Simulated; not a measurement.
# SeBeO4, BLYP: a self-consistent calculation at fixed positions

Program: an electronic-structure code (development build), plane waves with its own PAW datasets. The cell is a known structure type with other elements put in, then strained and with its atoms displaced. It was generated, and needn't be a real material.

## Input

Lengths are in Å, energies in eV and positions fractional. Keys for the starting density, mixing and convergence are left out.

```yaml
crystal:
  lattice:
    - [0.005014, 4.643716, -0.002128]
    - [4.649375, 0.005014, -0.000827]
    - [2.32783, 2.326, -3.542095]
  atoms:
    - { symbol: Se, position: [0.002283, 0.996437, 0.987062] }
    - { symbol: Be, position: [0.739261, 0.235748, 0.52659] }
    - { symbol: O, position: [0.367054, 0.998095, 0.739345] }
    - { symbol: O, position: [0.980199, 0.090263, 0.275954] }
    - { symbol: O, position: [0.878839, 0.257656, 0.74739] }
    - { symbol: O, position: [0.752371, 0.62973, 0.258732] }
kpoints:
  mp_grid: { grid: [5, 5, 5], shift: [0.5, 0.0, 0.5] }
magnetization:
  spin_polarized: false
scf:
  occupations: { method: fermi_dirac }
  lower_state_search: "off"
hamiltonian:
  pseudopotentials: { kind: paw }
  xc: blyp
basis:
  ecutwfc: 420
```

## Result

- Free energy: -7847.0313 eV per cell, -1307.8385 eV per atom (its zero depends on the PAW datasets)
- Energy extrapolated to zero smearing: -7847.0313 eV per cell
- Valence electrons: 42
- k-points at the start of the run: 63
- Spin: not polarised

Electrons near each atom are the smooth valence density's integral over a sphere (radii in Å: Se 1.40, Be 1.31, O 0.95). The spheres may overlap, only waves up to 11 Å⁻¹ are summed, and the values aren't ionic charges.

| Atom | Electrons |
|---|---|
| Se 1 | 19.84 |
| Be 2 | 4.96 |
| O 3 | 6.07 |
| O 4 | 5.94 |
| O 5 | 6.04 |
| O 6 | 6.05 |

Long-wave Fourier components of the smooth valence density, as its integral over the cell times exp(-iG·r), in electrons:

| h k l | d, Å | Re | Im |
|---|---|---|---|
| 0 1 1 | 3.887 | 17.1 | 6.39 |
| 0 1 0 | 3.886 | 17.6 | -4.57 |
| 1 0 1 | 3.885 | 17.1 | -4.99 |
| 1 0 0 | 3.882 | 17.3 | 6.09 |
| 0 0 1 | 3.541 | 9.27 | 1.02 |
| 1 1 1 | 3.289 | 12.0 | 1.02 |
| 1 -1 0 | 3.282 | 10.8 | -0.88 |
| 1 1 2 | 2.411 | 9.03 | 12.4 |
| 1 1 0 | 2.409 | 9.85 | -9.90 |
| 1 -1 1 | 2.408 | 8.77 | -10.8 |
| 1 -1 -1 | 2.406 | 8.92 | 9.89 |
| 0 2 1 | 2.325 | 1.28 | 0.54 |
| 2 0 1 | 2.322 | 2.39 | -0.03 |
| 0 1 2 | 2.105 | 4.64 | 4.20 |

This state isn't known to be the ground state.
